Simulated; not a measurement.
# Rh3Cd3, r2SCAN: a self-consistent calculation at fixed positions

Program: an electronic-structure code (development build), plane waves with its own PAW datasets. The cell is a known structure type with other elements put in, at an estimated volume. It was generated, and needn't be a real material.

## Input

Lengths are in Å, energies in eV and positions fractional. Keys for the starting density, mixing and convergence are left out.

```yaml
crystal:
  lattice:
    - [2.690139, 4.659456, 0.0]
    - [-2.690139, 4.659456, 0.0]
    - [0.0, 0.0, 4.195821]
  atoms:
    - { symbol: Rh, position: [0.5, 0.5, 0.0] }
    - { symbol: Rh, position: [0.5, 0.0, 0.0] }
    - { symbol: Rh, position: [0.0, 0.5, 0.0] }
    - { symbol: Cd, position: [0.3333, 0.3334, 0.5] }
    - { symbol: Cd, position: [0.6666, 0.6667, 0.5] }
    - { symbol: Cd, position: [0.0, 0.0, 0.0] }
kpoints:
  mp_grid: { grid: [4, 4, 4], shift: [0.0, 0.0, 0.5] }
magnetization:
  spin_polarized: false
scf:
  occupations: { method: fermi_dirac }
  lower_state_search: "off"
hamiltonian:
  pseudopotentials: { kind: paw }
  xc: r2scan
basis:
  ecutwfc: 500
```

## Result

- Free energy: -44049.7375 eV per cell, -7341.6229 eV per atom (its zero depends on the PAW datasets)
- Energy extrapolated to zero smearing: -44049.6491 eV per cell
- Valence electrons: 111
- k-points at the start of the run: 14
- Spin: not polarised

Electrons near each atom are the smooth valence density's integral over a sphere (radii in Å: Rh 1.40, Cd 1.40). The spheres may overlap, only waves up to 11 Å⁻¹ are summed, and the values aren't ionic charges.

| Atom | Electrons |
|---|---|
| Rh 1 | 16.53 |
| Rh 2 | 16.53 |
| Rh 3 | 16.53 |
| Cd 4 | 19.11 |
| Cd 5 | 19.11 |
| Cd 6 | 18.92 |

Long-wave Fourier components of the smooth valence density, as its integral over the cell times exp(-iG·r), in electrons:

| h k l | d, Å | Re | Im |
|---|---|---|---|
| 1 0 0 | 4.660 | -14.0 | -0.01 |
| 0 1 0 | 4.660 | -14.0 | 0.01 |
| 1 1 0 | 4.660 | -14.0 | 0.00 |
| 0 0 1 | 4.196 | 23.9 | 0.00 |
| 0 1 1 | 3.118 | 16.6 | 0.00 |
| 0 1 -1 | 3.118 | 16.6 | 0.00 |
| 1 0 1 | 3.118 | 16.6 | 0.00 |
| 1 0 -1 | 3.118 | 16.6 | 0.00 |
| 1 1 1 | 3.118 | 16.6 | 0.00 |
| 1 1 -1 | 3.118 | 16.6 | 0.00 |
| 1 -1 0 | 2.690 | 27.5 | 0.02 |
| 2 1 0 | 2.690 | 27.5 | 0.01 |
| 1 2 0 | 2.690 | 27.5 | -0.01 |
| 2 0 0 | 2.330 | 24.8 | -0.01 |

This state isn't known to be the ground state.
